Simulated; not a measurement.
# Ni2O6Bi2, r2SCAN +U: a self-consistent calculation at fixed positions

Program: an electronic-structure code (development build), plane waves with its own PAW datasets. The cell is a known structure type with other elements put in, at an estimated volume. It was generated, and needn't be a real material.

## Input

Lengths are in Å, energies in eV and positions fractional. Keys for the starting density, mixing and convergence are left out.

```yaml
crystal:
  lattice:
    - [0.0, 3.94330911, 3.94330911]
    - [3.94330911, 0.0, 3.94330911]
    - [3.94330911, 3.94330911, 0.0]
  atoms:
    - { symbol: Ni, position: [0.0, 0.0, 0.0], spin: 3.0 }
    - { symbol: Ni, position: [0.5, 0.5, 0.5], spin: 3.0 }
    - { symbol: O, position: [0.75, 0.25, 0.25] }
    - { symbol: O, position: [0.25, 0.75, 0.75] }
    - { symbol: O, position: [0.25, 0.75, 0.25] }
    - { symbol: O, position: [0.75, 0.25, 0.75] }
    - { symbol: O, position: [0.25, 0.25, 0.75] }
    - { symbol: O, position: [0.75, 0.75, 0.25] }
    - { symbol: Bi, position: [0.25, 0.25, 0.25] }
    - { symbol: Bi, position: [0.75, 0.75, 0.75] }
kpoints:
  mp_grid: { grid: [4, 4, 4], shift: [0.0, 0.0, 0.0] }
magnetization:
  spin_polarized: true
scf:
  occupations: { method: fermi_dirac, width: 0.0589 }
hamiltonian:
  pseudopotentials: { kind: paw }
  xc: r2scan
  hubbard:
    projectors: all-electron-ortho-atomic
    sites: [{ species: Ni, l: d, u_eff: 3.01 }]
basis:
  ecutwfc: 500
```

## Result

- Free energy: -39915.9996 eV per cell, -3991.6000 eV per atom (its zero depends on the PAW datasets)
- Energy extrapolated to zero smearing: -39915.9859 eV per cell
- Valence electrons: 102
- k-points at the start of the run: 8
- Spin: collinear
- Total spin moment of the cell: about 2.0 μB

Electrons near each atom are the smooth valence density's integral over a sphere (radii in Å: Ni 1.38, O 0.95, Bi 1.40). The spheres may overlap, only waves up to 11 Å⁻¹ are summed, and the values aren't ionic charges. The spin moments are the program's own, from other spheres that don't overlap.

| Atom | Electrons | Spin moment, μB |
|---|---|---|
| Ni 1 | 18.11 | 1.31 |
| Ni 2 | 18.11 | 1.31 |
| O 3 | 5.62 | -0.12 |
| O 4 | 5.62 | -0.12 |
| O 5 | 5.62 | -0.12 |
| O 6 | 5.62 | -0.12 |
| O 7 | 5.62 | -0.12 |
| O 8 | 5.62 | -0.12 |
| Bi 9 | 12.27 | 0.01 |
| Bi 10 | 12.27 | 0.01 |

Long-wave Fourier components of the smooth valence density, as the integral over the cell of the density times exp(-iG·r), in electrons:

| h k l | d, Å | Re | Im |
|---|---|---|---|
| 0 1 1 | 3.943 | 20.4 | 0.00 |
| 1 0 1 | 3.943 | 20.4 | 0.00 |
| 1 1 0 | 3.943 | 20.4 | 0.00 |
| 1 -1 0 | 2.788 | 31.6 | 0.00 |
| 0 1 -1 | 2.788 | 31.6 | 0.00 |
| 1 0 -1 | 2.788 | 31.6 | 0.00 |
| 1 2 1 | 2.788 | 31.6 | 0.00 |
| 2 1 1 | 2.788 | 31.6 | 0.00 |
| 1 1 2 | 2.788 | 31.6 | 0.00 |
| 0 2 0 | 2.277 | -9.33 | 0.00 |
| 2 0 0 | 2.277 | -9.33 | 0.00 |
| 0 0 2 | 2.277 | -9.33 | 0.00 |
| 2 2 2 | 2.277 | -9.33 | 0.00 |
| 0 2 2 | 1.972 | 46.9 | 0.00 |

This state isn't known to be the ground state.
